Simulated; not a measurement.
# HoPb3, a composed functional: a self-consistent calculation at fixed positions

Program: an electronic-structure code (development build), plane waves with its own PAW datasets. The cell is a known structure type with other elements put in, at an estimated volume. It was generated, and needn't be a real material.

## Input

Lengths are in Å, energies in eV and positions fractional. Keys for the starting density, mixing and convergence are left out.

```yaml
crystal:
  lattice:
    - [4.744977, 0.0, 0.0]
    - [0.0, 4.744977, 0.0]
    - [0.0, 0.0, 4.744977]
  atoms:
    - { symbol: Ho, position: [0.0, 0.0, 0.0], spin: 4.0 }
    - { symbol: Pb, position: [0.0, 0.5, 0.5] }
    - { symbol: Pb, position: [0.5, 0.0, 0.5] }
    - { symbol: Pb, position: [0.5, 0.5, 0.0] }
kpoints:
  mp_grid: { grid: [4, 4, 4], shift: [0, 0, 0] }
magnetization:
  spin_polarized: true
scf:
  occupations: { method: fermi_dirac }
hamiltonian:
  pseudopotentials: { kind: paw }
  xc: { exchange: pbe, correlation: pbe, exx: { coeff: 0.34 } }
basis:
  ecutwfc: 420
```

## Result

- Free energy: -47040.5688 eV per cell, -11760.1422 eV per atom (its zero depends on the PAW datasets)
- Energy extrapolated to zero smearing: -47040.5588 eV per cell
- Valence electrons: 63
- k-points at the start of the run: 10
- Spin: collinear
- Total spin moment of the cell: about 4.0 μB

Electrons near each atom are the smooth valence density's integral over a sphere (radii in Å: Ho 1.40, Pb 1.40). The spheres may overlap, only waves up to 11 Å⁻¹ are summed, and the values aren't ionic charges. The spin moments are the program's own, from other spheres that don't overlap.

| Atom | Electrons | Spin moment, μB |
|---|---|---|
| Ho 1 | 18.65 | 4.05 |
| Pb 2 | 12.10 | -0.02 |
| Pb 3 | 12.10 | -0.02 |
| Pb 4 | 12.10 | -0.02 |

Long-wave Fourier components of the smooth valence density, as its integral over the cell times exp(-iG·r), in electrons:

| h k l | d, Å | Re | Im |
|---|---|---|---|
| 0 0 1 | 4.745 | 6.32 | 0.00 |
| 0 1 0 | 4.745 | 6.32 | 0.00 |
| 1 0 0 | 4.745 | 6.32 | 0.00 |
| 0 1 1 | 3.355 | 5.86 | 0.00 |
| 0 1 -1 | 3.355 | 5.86 | 0.00 |
| 1 0 1 | 3.355 | 5.86 | 0.00 |
| 1 0 -1 | 3.355 | 5.86 | 0.00 |
| 1 1 0 | 3.355 | 5.86 | 0.00 |
| 1 -1 0 | 3.355 | 5.86 | 0.00 |
| 1 1 1 | 2.740 | 32.7 | 0.00 |
| 1 1 -1 | 2.740 | 32.7 | 0.00 |
| 1 -1 1 | 2.740 | 32.7 | 0.00 |
| 1 -1 -1 | 2.740 | 32.7 | 0.00 |
| 0 0 2 | 2.373 | 27.8 | 0.00 |

This state isn't known to be the ground state. An open f shell has many self-consistent states, and a run often ends in a higher one.
